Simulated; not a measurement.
# SiFe2V, r2SCAN: a self-consistent calculation at fixed positions

Program: an electronic-structure code (development build), plane waves with its own PAW datasets. The cell matches entry 1539793 of the Crystallography Open Database, at 1.035 times its volume per atom.

## Input

Lengths are in Å, energies in eV and positions fractional. Keys for the starting density, mixing and convergence are left out.

```yaml
crystal:
  lattice:
    - [0.0, 2.847365, 2.847365]
    - [2.847365, 0.0, 2.847365]
    - [2.847365, 2.847365, 0.0]
  atoms:
    - { symbol: Si, position: [0.5, 0.5, 0.5] }
    - { symbol: Fe, position: [0.25, 0.25, 0.25] }
    - { symbol: Fe, position: [0.75, 0.75, 0.75] }
    - { symbol: V, position: [0.0, 0.0, 0.0] }
kpoints:
  mp_grid: { grid: [6, 6, 6], shift: [0.0, 0.0, 0.0] }
magnetization:
  spin_polarized: false
scf:
  occupations: { method: fermi_dirac, width: 0.0573 }
  lower_state_search: "off"
hamiltonian:
  pseudopotentials: { kind: paw }
  xc: r2scan
basis:
  ecutwfc: 500
```

## Result

- Free energy: -12528.8214 eV per cell, -3132.2053 eV per atom (its zero depends on the PAW datasets)
- Energy extrapolated to zero smearing: -12528.7806 eV per cell
- Valence electrons: 49
- k-points at the start of the run: 16
- Spin: not polarised

Electrons near each atom are the smooth valence density's integral over a sphere (radii in Å: Si 1.40, Fe 1.40, V 1.40). The spheres may overlap, only waves up to 11 Å⁻¹ are summed, and the values aren't ionic charges.

| Atom | Electrons |
|---|---|
| Si 1 | 3.86 |
| Fe 2 | 16.25 |
| Fe 3 | 16.25 |
| V 4 | 12.63 |

Long-wave Fourier components of the smooth valence density, as its integral over the cell times exp(-iG·r), in electrons:

| h k l | d, Å | Re | Im |
|---|---|---|---|
| 0 1 0 | 3.288 | 7.52 | 0.00 |
| 1 0 0 | 3.288 | 7.52 | 0.00 |
| 0 0 1 | 3.288 | 7.52 | 0.00 |
| 1 1 1 | 3.288 | 7.52 | 0.00 |
| 0 1 1 | 2.847 | -13.4 | 0.00 |
| 1 0 1 | 2.847 | -13.4 | 0.00 |
| 1 1 0 | 2.847 | -13.4 | 0.00 |
| 1 -1 0 | 2.013 | 22.5 | 0.00 |
| 0 1 -1 | 2.013 | 22.5 | 0.00 |
| 1 0 -1 | 2.013 | 22.5 | 0.00 |
| 1 2 1 | 2.013 | 22.5 | 0.00 |
| 2 1 1 | 2.013 | 22.5 | 0.00 |
| 1 1 2 | 2.013 | 22.5 | 0.00 |
| 0 2 1 | 1.717 | 4.78 | 0.00 |

This state isn't known to be the ground state.
